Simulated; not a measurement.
# Co2Se2, PBE0: a self-consistent calculation at fixed positions

Program: an electronic-structure code (development build), plane waves with its own PAW datasets. The cell is a known structure type with other elements put in, at an estimated volume. It was generated, and needn't be a real material.

## Input

Lengths are in Å, energies in eV and positions fractional. Keys for the starting density, mixing and convergence are left out.

```yaml
crystal:
  lattice:
    - [2.032793, 3.520896, 0.0]
    - [-2.032793, 3.520896, 0.0]
    - [0.0, 0.0, 6.631247]
  atoms:
    - { symbol: Co, position: [0.33333, 0.33334, 0.0], spin: 3.0 }
    - { symbol: Co, position: [0.66666, 0.66667, 0.5], spin: -3.0 }
    - { symbol: Se, position: [0.33333, 0.33334, 0.385] }
    - { symbol: Se, position: [0.66666, 0.66667, 0.885] }
kpoints:
  mp_grid: { grid: [5, 5, 3], shift: [0, 0, 0] }
magnetization:
  spin_polarized: true
scf:
  occupations: { method: fermi_dirac }
hamiltonian:
  pseudopotentials: { kind: paw }
  xc: pbe0
basis:
  ecutwfc: 420
```

## Result

- Free energy: -21192.3267 eV per cell, -5298.0817 eV per atom (its zero depends on the PAW datasets)
- Energy extrapolated to zero smearing: -21192.3267 eV per cell
- Valence electrons: 66
- k-points at the start of the run: 12
- Spin: collinear
- Total spin moment of the cell: about 0.0 μB

Electrons near each atom are the smooth valence density's integral over a sphere (radii in Å: Co 1.39, Se 1.40). The spheres may overlap, only waves up to 11 Å⁻¹ are summed, and the values aren't ionic charges. The spin moments are the program's own, from other spheres that don't overlap.

| Atom | Electrons | Spin moment, μB |
|---|---|---|
| Co 1 | 16.06 | 2.60 |
| Co 2 | 16.06 | -2.60 |
| Se 3 | 15.15 | -0.05 |
| Se 4 | 15.15 | 0.05 |

Long-wave Fourier components of the smooth valence density, as the integral over the cell of the density times exp(-iG·r), in electrons:

| h k l | d, Å | Re | Im |
|---|---|---|---|
| 1 1 0 | 3.521 | -25.4 | 0.00 |
| 0 1 0 | 3.521 | -25.4 | 0.00 |
| 1 0 0 | 3.521 | -25.4 | 0.00 |
| 0 0 2 | 3.316 | 28.9 | 23.1 |
| 0 1 1 | 3.110 | -12.8 | -7.40 |
| 0 1 -1 | 3.110 | 12.8 | -7.40 |
| 1 1 1 | 3.110 | 12.8 | 7.40 |
| 1 1 -1 | 3.110 | -12.8 | 7.40 |
| 1 0 1 | 3.110 | -12.8 | -7.40 |
| 1 0 -1 | 3.110 | 12.8 | -7.40 |
| 1 1 2 | 2.414 | -12.2 | -9.14 |
| 1 1 -2 | 2.414 | -12.2 | 9.14 |
| 0 1 2 | 2.414 | -12.2 | -9.14 |
| 0 1 -2 | 2.414 | -12.2 | 9.14 |

This state isn't known to be the ground state.
